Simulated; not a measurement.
# Y2Ga2, r2SCAN: a self-consistent calculation at fixed positions

Program: an electronic-structure code (development build), plane waves with its own PAW datasets. The cell is a known structure type with other elements put in, at an estimated volume. It was generated, and needn't be a real material.

## Input

Lengths are in Å, energies in eV and positions fractional. Keys for the starting density, mixing and convergence are left out.

```yaml
crystal:
  lattice:
    - [0.0, 3.518503, 3.518503]
    - [3.518503, 0.0, 3.518503]
    - [3.518503, 3.518503, 0.0]
  atoms:
    - { symbol: "Y", position: [0.5, 0.5, 0.5] }
    - { symbol: "Y", position: [0.75, 0.75, 0.75] }
    - { symbol: Ga, position: [0.0, 0.0, 0.0] }
    - { symbol: Ga, position: [0.25, 0.25, 0.25] }
kpoints:
  mp_grid: { grid: [5, 5, 5], shift: [0.0, 0.0, 0.0] }
magnetization:
  spin_polarized: false
scf:
  occupations: { method: gaussian, width: 0.0256 }
  lower_state_search: "off"
hamiltonian:
  pseudopotentials: { kind: paw }
  xc: r2scan
basis:
  ecutwfc: 500
```

## Result

- Free energy: -15299.5361 eV per cell, -3824.8840 eV per atom (its zero depends on the PAW datasets)
- Energy extrapolated to zero smearing: -15299.5344 eV per cell
- Valence electrons: 48
- k-points at the start of the run: 10
- Spin: not polarised

Electrons near each atom are the smooth valence density's integral over a sphere (radii in Å: Y 1.40, Ga 1.40). The spheres may overlap, only waves up to 11 Å⁻¹ are summed, and the values aren't ionic charges.

| Atom | Electrons |
|---|---|
| Y 1 | 9.00 |
| Y 2 | 9.00 |
| Ga 3 | 11.90 |
| Ga 4 | 11.90 |

Long-wave Fourier components of the smooth valence density, as its integral over the cell times exp(-iG·r), in electrons:

| h k l | d, Å | Re | Im |
|---|---|---|---|
| 0 0 1 | 4.063 | 3.51 | -3.51 |
| 0 1 0 | 4.063 | 3.51 | -3.51 |
| 1 0 0 | 4.063 | 3.51 | -3.51 |
| 1 1 1 | 4.063 | 3.51 | 3.51 |
| 0 1 -1 | 2.488 | 24.4 | 0.00 |
| 1 0 -1 | 2.488 | 24.4 | 0.00 |
| 1 1 2 | 2.488 | 24.4 | 0.00 |
| 1 -1 0 | 2.488 | 24.4 | 0.00 |
| 1 2 1 | 2.488 | 24.4 | 0.00 |
| 2 1 1 | 2.488 | 24.4 | 0.00 |
| 0 1 2 | 2.122 | 4.00 | 4.00 |
| 0 2 1 | 2.122 | 4.00 | 4.00 |
| 1 0 2 | 2.122 | 4.00 | 4.00 |
| 1 1 -1 | 2.122 | 4.00 | -4.00 |

This state isn't known to be the ground state.
